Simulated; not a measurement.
# PB12, r2SCAN: a self-consistent calculation at fixed positions

Program: an electronic-structure code (development build), plane waves with its own PAW datasets. The cell is a known structure type with other elements put in, then strained and with its atoms displaced. It was generated, and needn't be a real material.

## Input

Lengths are in Å, energies in eV and positions fractional. Keys for the starting density, mixing and convergence are left out.

```yaml
crystal:
  lattice:
    - [0.131794, 3.850575, 3.405588]
    - [3.810449, 0.041666, 3.495716]
    - [3.800908, 3.931163, 0.051206]
  atoms:
    - { symbol: P, position: [0.007773, 0.000515, 0.994154] }
    - { symbol: B, position: [0.832439, 0.508772, 0.489899] }
    - { symbol: B, position: [0.830465, 0.50781, 0.151225] }
    - { symbol: B, position: [0.50007, 0.841313, 0.158767] }
    - { symbol: B, position: [0.502829, 0.830705, 0.502718] }
    - { symbol: B, position: [0.17005, 0.49402, 0.500895] }
    - { symbol: B, position: [0.504125, 0.173554, 0.501129] }
    - { symbol: B, position: [0.510953, 0.151544, 0.839151] }
    - { symbol: B, position: [0.161205, 0.500638, 0.845068] }
    - { symbol: B, position: [0.14376, 0.829402, 0.517868] }
    - { symbol: B, position: [0.487064, 0.499446, 0.841328] }
    - { symbol: B, position: [0.507135, 0.499261, 0.157329] }
    - { symbol: B, position: [0.839269, 0.16165, 0.498303] }
kpoints:
  mp_grid: { grid: [5, 4, 4], shift: [0.0, 0.5, 0.0] }
magnetization:
  spin_polarized: false
scf:
  occupations: { method: fermi_dirac }
  lower_state_search: "off"
hamiltonian:
  pseudopotentials: { kind: paw }
  xc: r2scan
basis:
  ecutwfc: 500
```

## Result

- Free energy: -2631.0699 eV per cell, -202.3900 eV per atom (its zero depends on the PAW datasets)
- Energy extrapolated to zero smearing: -2631.0324 eV per cell
- Valence electrons: 41
- k-points at the start of the run: 40
- Spin: not polarised

Electrons near each atom are the smooth valence density's integral over a sphere (radii in Å: P 1.39, B 1.15). The spheres may overlap, only waves up to 11 Å⁻¹ are summed, and the values aren't ionic charges.

| Atom | Electrons |
|---|---|
| P 1 | 4.07 |
| B 2 | 3.47 |
| B 3 | 3.65 |
| B 4 | 3.50 |
| B 5 | 3.41 |
| B 6 | 3.52 |
| B 7 | 3.53 |
| B 8 | 3.56 |
| B 9 | 3.65 |
| B 10 | 3.52 |
| B 11 | 3.54 |
| B 12 | 3.55 |
| B 13 | 3.62 |

Long-wave Fourier components of the smooth valence density, as its integral over the cell times exp(-iG·r), in electrons:

| h k l | d, Å | Re | Im |
|---|---|---|---|
| 1 1 1 | 4.315 | -3.48 | -0.21 |
| 0 1 0 | 4.261 | -3.15 | 0.19 |
| 0 0 1 | 4.228 | -2.64 | 0.29 |
| 1 0 0 | 4.114 | -2.89 | 0.19 |
| 1 0 1 | 3.868 | 2.19 | -0.04 |
| 0 1 1 | 3.736 | 1.80 | 0.38 |
| 1 1 0 | 3.423 | 1.80 | 0.37 |
| 1 1 2 | 2.732 | -2.60 | -0.06 |
| 1 -1 0 | 2.645 | -2.13 | -0.01 |
| 0 1 -1 | 2.578 | -2.11 | -0.15 |
| 1 2 1 | 2.575 | -2.34 | -0.11 |
| 2 1 1 | 2.549 | -2.07 | -0.29 |
| 1 0 -1 | 2.475 | -2.28 | -0.18 |
| 2 1 2 | 2.319 | 3.55 | -0.10 |

This state isn't known to be the ground state.
